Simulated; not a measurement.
# F2Ba2O2Pd, PBE with spin-orbit coupling: a self-consistent calculation at fixed positions

Program: an electronic-structure code (development build), plane waves with its own PAW datasets. The cell is strained, with displaced atoms. It was generated, and needn't be a real material.

## Input

Lengths are in Å, energies in eV and positions fractional. Keys for the starting density, mixing and convergence are left out.

```yaml
crystal:
  lattice:
    - [-0.078213, 4.244329, 0.037889]
    - [4.315939, -0.078213, 0.034948]
    - [2.059576, 2.018781, -7.189391]
  atoms:
    - { symbol: F, position: [0.746942, 0.241047, 0.485945] }
    - { symbol: F, position: [0.253444, 0.752506, 0.49629] }
    - { symbol: Ba, position: [0.394314, 0.367879, 0.283822] }
    - { symbol: Ba, position: [0.655343, 0.636441, 0.732162] }
    - { symbol: O, position: [0.493672, 0.008705, 0.992091] }
    - { symbol: O, position: [0.025722, 0.472997, 0.003429] }
    - { symbol: Pd, position: [0.006173, 0.995376, 0.012944], spin: 1, spin_axis: [0.26588, 0.26061, -0.92811] }
kpoints:
  mp_grid: { grid: [5, 4, 3], shift: [0.5, 0.0, 0.5] }
magnetization:
  noncollinear: true
  spin_orbit: true
scf:
  occupations: { method: fermi_dirac }
hamiltonian:
  pseudopotentials: { kind: paw_fr }
  xc: pbe
basis:
  ecutwfc: 420
```

## Result

- Free energy: -21642.0354 eV per cell, -3091.7193 eV per atom (its zero depends on the PAW datasets)
- Energy extrapolated to zero smearing: -21641.9985 eV per cell
- Valence electrons: 64
- k-points at the start of the run: 60
- Spin: spinor wavefunctions, with every site's spin moment under 0.01 μB

Electrons near each atom are the smooth valence density's integral over a sphere (radii in Å: F 0.96, Ba 1.40, O 0.95, Pd 1.40). The spheres may overlap, only waves up to 11 Å⁻¹ are summed, and the values aren't ionic charges.

| Atom | Electrons |
|---|---|
| F 1 | 6.71 |
| F 2 | 6.70 |
| Ba 3 | 7.39 |
| Ba 4 | 7.35 |
| O 5 | 5.56 |
| O 6 | 5.56 |
| Pd 7 | 17.23 |

Long-wave Fourier components of the smooth valence density, as the integral over the cell of the density times exp(-iG·r), in electrons:

| h k l | d, Å | Re | Im |
|---|---|---|---|
| 0 0 1 | 7.224 | 11.9 | -1.84 |
| 0 1 0 | 4.152 | 7.25 | -0.66 |
| 0 1 1 | 4.114 | 6.31 | -1.16 |
| 1 0 0 | 4.090 | 6.35 | -0.45 |
| 1 0 1 | 4.050 | 7.97 | -1.72 |
| 0 0 2 | 3.612 | 26.1 | 0.41 |
| 0 1 -1 | 3.240 | 18.8 | 0.19 |
| 1 0 -1 | 3.212 | 18.4 | -0.75 |
| 0 1 2 | 3.187 | 19.8 | -2.57 |
| 1 0 2 | 3.155 | 17.2 | -5.76 |
| 1 -1 0 | 3.082 | -1.17 | -0.53 |
| 1 1 1 | 2.970 | -1.83 | -3.44 |
| 1 -1 -1 | 2.836 | 12.5 | 0.56 |
| 1 -1 1 | 2.833 | 12.2 | -0.20 |

This state isn't known to be the ground state.
